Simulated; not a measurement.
# La2I2P2O2, HSE06: a self-consistent calculation at fixed positions

Program: an electronic-structure code (development build), plane waves with its own PAW datasets. The cell is a known structure type with other elements put in, at an estimated volume. It was generated, and needn't be a real material.

## Input

Lengths are in Å, energies in eV and positions fractional. Keys for the starting density, mixing and convergence are left out.

```yaml
crystal:
  lattice:
    - [4.442739, 0.0, 0.0]
    - [0.0, 4.442739, 0.0]
    - [0.0, 0.0, 9.623386]
  atoms:
    - { symbol: La, position: [0.25, 0.25, 0.14154] }
    - { symbol: La, position: [0.75, 0.75, 0.85846] }
    - { symbol: I, position: [0.75, 0.25, 0.5] }
    - { symbol: I, position: [0.25, 0.75, 0.5] }
    - { symbol: P, position: [0.25, 0.25, 0.6512] }
    - { symbol: P, position: [0.75, 0.75, 0.3488] }
    - { symbol: O, position: [0.75, 0.25, 0.0] }
    - { symbol: O, position: [0.25, 0.75, 0.0] }
kpoints:
  mp_grid: { grid: [3, 3, 1], shift: [0, 0, 0] }
magnetization:
  spin_polarized: false
scf:
  occupations: { method: fermi_dirac }
hamiltonian:
  pseudopotentials: { kind: paw }
  xc: hse06
basis:
  ecutwfc: 420
```

## Result

The hybrid ran on the mesh above. Its free energy and density were then corrected to a 4×4×2 mesh, by adding the change that a PBE run showed between the two meshes.

- Free energy: -30190.6337 eV per cell, -3773.8292 eV per atom (its zero depends on the PAW datasets)
- Valence electrons: 78
- k-points at the start of the run: 3
- Spin: not polarised

Electrons near each atom are the smooth valence density's integral over a sphere (radii in Å: La 1.40, I 1.40, P 1.39, O 0.95). The spheres may overlap, only waves up to 11 Å⁻¹ are summed, and the values aren't ionic charges.

| Atom | Electrons |
|---|---|
| La 1 | 7.97 |
| La 2 | 7.97 |
| I 3 | 15.22 |
| I 4 | 15.22 |
| P 5 | 4.43 |
| P 6 | 4.43 |
| O 7 | 5.59 |
| O 8 | 5.59 |

Long-wave Fourier components of the smooth valence density, as its integral over the cell times exp(-iG·r), in electrons:

| h k l | d, Å | Re | Im |
|---|---|---|---|
| 0 0 1 | 9.623 | -13.2 | 0.00 |
| 0 0 2 | 4.812 | 33.2 | 0.00 |
| 0 1 1 | 4.034 | -4.45 | 0.00 |
| 0 1 -1 | 4.034 | 4.45 | 0.00 |
| 1 0 1 | 4.034 | -4.45 | 0.00 |
| 1 0 -1 | 4.034 | 4.45 | 0.00 |
| 0 1 2 | 3.264 | -12.7 | 0.00 |
| 0 1 -2 | 3.264 | 12.7 | 0.00 |
| 1 0 2 | 3.264 | -12.7 | 0.00 |
| 1 0 -2 | 3.264 | 12.7 | 0.00 |
| 0 0 3 | 3.208 | -15.7 | 0.00 |
| 1 1 0 | 3.142 | 18.0 | 0.00 |
| 1 -1 0 | 3.142 | -18.0 | 0.00 |
| 1 1 1 | 2.986 | -13.8 | 0.00 |

This state isn't known to be the ground state.
